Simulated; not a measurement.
# NaLi5Sn4, RPBE: a self-consistent calculation at fixed positions

Program: an electronic-structure code (development build), plane waves with its own PAW datasets. The cell is strained, with displaced atoms. It was generated, and needn't be a real material.

## Input

Lengths are in Å, energies in eV and positions fractional. Keys for the starting density, mixing and convergence are left out.

```yaml
crystal:
  lattice:
    - [4.871046, 0.025991, 0.037861]
    - [-2.413014, 4.109802, 0.038738]
    - [-2.343027, 1.510755, 10.759222]
  atoms:
    - { symbol: Na, position: [0.490912, 0.503835, 0.500992] }
    - { symbol: Li, position: [0.575254, 0.372376, 0.795949] }
    - { symbol: Li, position: [0.886387, 0.044036, 0.794559] }
    - { symbol: Sn, position: [0.772807, 0.247418, 0.289161] }
    - { symbol: Sn, position: [0.675215, 0.325685, 0.049176] }
    - { symbol: Li, position: [0.833458, 0.146269, 0.566428] }
    - { symbol: Sn, position: [0.194912, 0.776381, 0.663102] }
    - { symbol: Li, position: [0.034823, 0.965696, 0.158233] }
    - { symbol: Sn, position: [0.295666, 0.711846, 0.932286] }
    - { symbol: Li, position: [0.138898, 0.873606, 0.400458] }
kpoints:
  mp_grid: { grid: [4, 5, 2], shift: [0.5, 0.0, 0.5] }
magnetization:
  spin_polarized: false
scf:
  occupations: { method: methfessel_paxton, width: 0.1772 }
  lower_state_search: "off"
hamiltonian:
  pseudopotentials: { kind: paw }
  xc: rpbe
basis:
  ecutwfc: 420
```

## Result

- Free energy: -26648.8825 eV per cell, -2664.8883 eV per atom (its zero depends on the PAW datasets)
- Energy extrapolated to zero smearing: -26648.8815 eV per cell
- Valence electrons: 80
- k-points at the start of the run: 20
- Spin: not polarised

Electrons near each atom are the smooth valence density's integral over a sphere (radii in Å: Na 1.40, Li 1.40, Sn 1.40). The spheres may overlap, only waves up to 11 Å⁻¹ are summed, and the values aren't ionic charges.

| Atom | Electrons |
|---|---|
| Na 1 | 8.30 |
| Li 2 | 2.67 |
| Li 3 | 2.60 |
| Sn 4 | 12.31 |
| Sn 5 | 12.34 |
| Li 6 | 2.67 |
| Sn 7 | 12.31 |
| Li 8 | 2.55 |
| Sn 9 | 12.23 |
| Li 10 | 2.64 |

Long-wave Fourier components of the smooth valence density, as its integral over the cell times exp(-iG·r), in electrons:

| h k l | d, Å | Re | Im |
|---|---|---|---|
| 0 0 1 | 10.755 | 4.15 | 2.49 |
| 0 0 2 | 5.377 | 6.54 | -2.05 |
| 1 0 0 | 4.192 | -5.72 | 1.54 |
| 1 -1 -1 | 4.140 | -10.2 | -2.52 |
| 0 1 0 | 4.074 | -7.08 | -0.96 |
| 1 0 -1 | 4.049 | -23.1 | 3.44 |
| 1 -1 0 | 4.040 | -23.4 | -7.18 |
| 0 1 1 | 4.020 | -22.3 | -2.46 |
| 1 0 1 | 3.777 | 16.7 | 1.97 |
| 1 -1 -2 | 3.708 | 16.8 | -0.13 |
| 0 1 -1 | 3.630 | 18.6 | -2.49 |
| 0 0 3 | 3.585 | 12.2 | 6.37 |
| 0 1 2 | 3.518 | -12.8 | 2.71 |
| 1 -1 1 | 3.503 | -11.9 | -1.86 |

This state isn't known to be the ground state.
